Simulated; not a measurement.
# S4Cu2Al2, a composed functional: a self-consistent calculation at fixed positions

Program: an electronic-structure code (development build), plane waves with its own PAW datasets. The cell is a known structure type with other elements put in, then strained and with its atoms displaced. It was generated, and needn't be a real material.

## Input

Lengths are in Å, energies in eV and positions fractional. Keys for the starting density, mixing and convergence are left out.

```yaml
crystal:
  lattice:
    - [-0.003058, 5.544526, -0.174453]
    - [5.50281, -0.003058, 0.121697]
    - [2.631559, 2.940343, -5.21625]
  atoms:
    - { symbol: S, position: [0.3875, 0.390361, 0.73643] }
    - { symbol: S, position: [0.603241, 0.117689, 0.27486] }
    - { symbol: S, position: [0.874829, 0.877064, 0.756357] }
    - { symbol: S, position: [0.115385, 0.620442, 0.252026] }
    - { symbol: Cu, position: [0.975392, 0.018943, 0.99833] }
    - { symbol: Cu, position: [0.729469, 0.270825, 0.507405] }
    - { symbol: Al, position: [0.489184, 0.491175, 0.000902] }
    - { symbol: Al, position: [0.247164, 0.754948, 0.503347] }
kpoints:
  mp_grid: { grid: [4, 4, 4], shift: [0.5, 0.0, 0.5] }
magnetization:
  spin_polarized: false
scf:
  occupations: { method: fermi_dirac }
  lower_state_search: "off"
hamiltonian:
  pseudopotentials: { kind: paw }
  xc: { exchange: r2scan, correlation: pbesol }
basis:
  ecutwfc: 500
```

## Result

- Free energy: -17998.6627 eV per cell, -2249.8328 eV per atom (its zero depends on the PAW datasets)
- Energy extrapolated to zero smearing: -17998.6627 eV per cell
- Valence electrons: 68
- k-points at the start of the run: 32
- Spin: not polarised

Electrons near each atom are the smooth valence density's integral over a sphere (radii in Å: S 1.32, Cu 1.40, Al 1.40). The spheres may overlap, only waves up to 11 Å⁻¹ are summed, and the values aren't ionic charges.

| Atom | Electrons |
|---|---|
| S 1 | 5.65 |
| S 2 | 5.55 |
| S 3 | 5.51 |
| S 4 | 5.49 |
| Cu 5 | 18.60 |
| Cu 6 | 18.84 |
| Al 7 | 2.14 |
| Al 8 | 2.26 |

Long-wave Fourier components of the smooth valence density, as the integral over the cell of the density times exp(-iG·r), in electrons:

| h k l | d, Å | Re | Im |
|---|---|---|---|
| 0 0 1 | 5.178 | -0.96 | 1.04 |
| 1 0 1 | 5.018 | 17.1 | -12.9 |
| 0 1 0 | 4.949 | 13.1 | -17.1 |
| 0 1 1 | 4.769 | 18.1 | 13.9 |
| 1 0 0 | 4.757 | 12.7 | 17.8 |
| 1 1 1 | 3.903 | 0.01 | 2.61 |
| 1 -1 0 | 3.899 | -0.03 | -0.15 |
| 1 -1 1 | 3.237 | 30.2 | 19.6 |
| 1 1 2 | 3.137 | 30.2 | -12.0 |
| 1 1 0 | 3.097 | 30.3 | 11.7 |
| 1 0 2 | 3.017 | 12.8 | 16.7 |
| 1 -1 -1 | 3.006 | 29.5 | -2.26 |
| 0 1 -1 | 2.985 | 15.4 | 12.9 |
| 0 1 2 | 2.866 | 11.1 | -14.4 |

This state isn't known to be the ground state.
